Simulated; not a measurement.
# IYO4Bi2, PBE: a self-consistent calculation at fixed positions

Program: an electronic-structure code (development build), plane waves with its own PAW datasets. The cell is a known structure type with other elements put in, at an estimated volume. It was generated, and needn't be a real material.

## Input

Lengths are in Å, energies in eV and positions fractional. Keys for the starting density, mixing and convergence are left out.

```yaml
crystal:
  lattice:
    - [4.03136, 0.0, 0.0]
    - [0.0, 4.03136, 0.0]
    - [0.0, 0.0, 9.530186]
  atoms:
    - { symbol: I, position: [0.0, 0.0, 0.5] }
    - { symbol: "Y", position: [0.0, 0.0, 0.0] }
    - { symbol: O, position: [0.5, 0.0, 0.85] }
    - { symbol: O, position: [0.0, 0.5, 0.85] }
    - { symbol: O, position: [0.5, 0.0, 0.15] }
    - { symbol: O, position: [0.0, 0.5, 0.15] }
    - { symbol: Bi, position: [0.5, 0.5, 0.728] }
    - { symbol: Bi, position: [0.5, 0.5, 0.272] }
kpoints:
  mp_grid: { grid: [5, 5, 2], shift: [0.0, 0.0, 0.0] }
magnetization:
  spin_polarized: false
scf:
  occupations: { method: fermi_dirac, width: 0.017 }
  lower_state_search: "off"
hamiltonian:
  pseudopotentials: { kind: paw }
  xc: pbe
basis:
  ecutwfc: 420
```

## Result

- Free energy: -38429.4715 eV per cell, -4803.6839 eV per atom (its zero depends on the PAW datasets)
- Energy extrapolated to zero smearing: -38429.4715 eV per cell
- Valence electrons: 82
- k-points at the start of the run: 12
- Spin: not polarised

Electrons near each atom are the smooth valence density's integral over a sphere (radii in Å: I 1.40, Y 1.40, O 0.95, Bi 1.40). The spheres may overlap, only waves up to 11 Å⁻¹ are summed, and the values aren't ionic charges.

| Atom | Electrons |
|---|---|
| I 1 | 15.13 |
| Y 2 | 8.73 |
| O 3 | 5.62 |
| O 4 | 5.62 |
| O 5 | 5.62 |
| O 6 | 5.62 |
| Bi 7 | 12.60 |
| Bi 8 | 12.60 |

Long-wave Fourier components of the smooth valence density, as the integral over the cell of the density times exp(-iG·r), in electrons:

| h k l | d, Å | Re | Im |
|---|---|---|---|
| 0 0 1 | 9.530 | 3.97 | 0.00 |
| 0 0 2 | 4.765 | -6.84 | 0.00 |
| 0 1 0 | 4.031 | -0.58 | 0.00 |
| 1 0 0 | 4.031 | -0.58 | 0.00 |
| 0 1 1 | 3.713 | -2.72 | 0.00 |
| 0 1 -1 | 3.713 | -2.72 | 0.00 |
| 1 0 1 | 3.713 | -2.72 | 0.00 |
| 1 0 -1 | 3.713 | -2.72 | 0.00 |
| 0 0 3 | 3.177 | -16.2 | 0.00 |
| 0 1 2 | 3.078 | 31.2 | 0.00 |
| 0 1 -2 | 3.078 | 31.2 | 0.00 |
| 1 0 2 | 3.078 | 31.2 | 0.00 |
| 1 0 -2 | 3.078 | 31.2 | 0.00 |
| 1 1 0 | 2.851 | 11.9 | 0.00 |

This state isn't known to be the ground state.
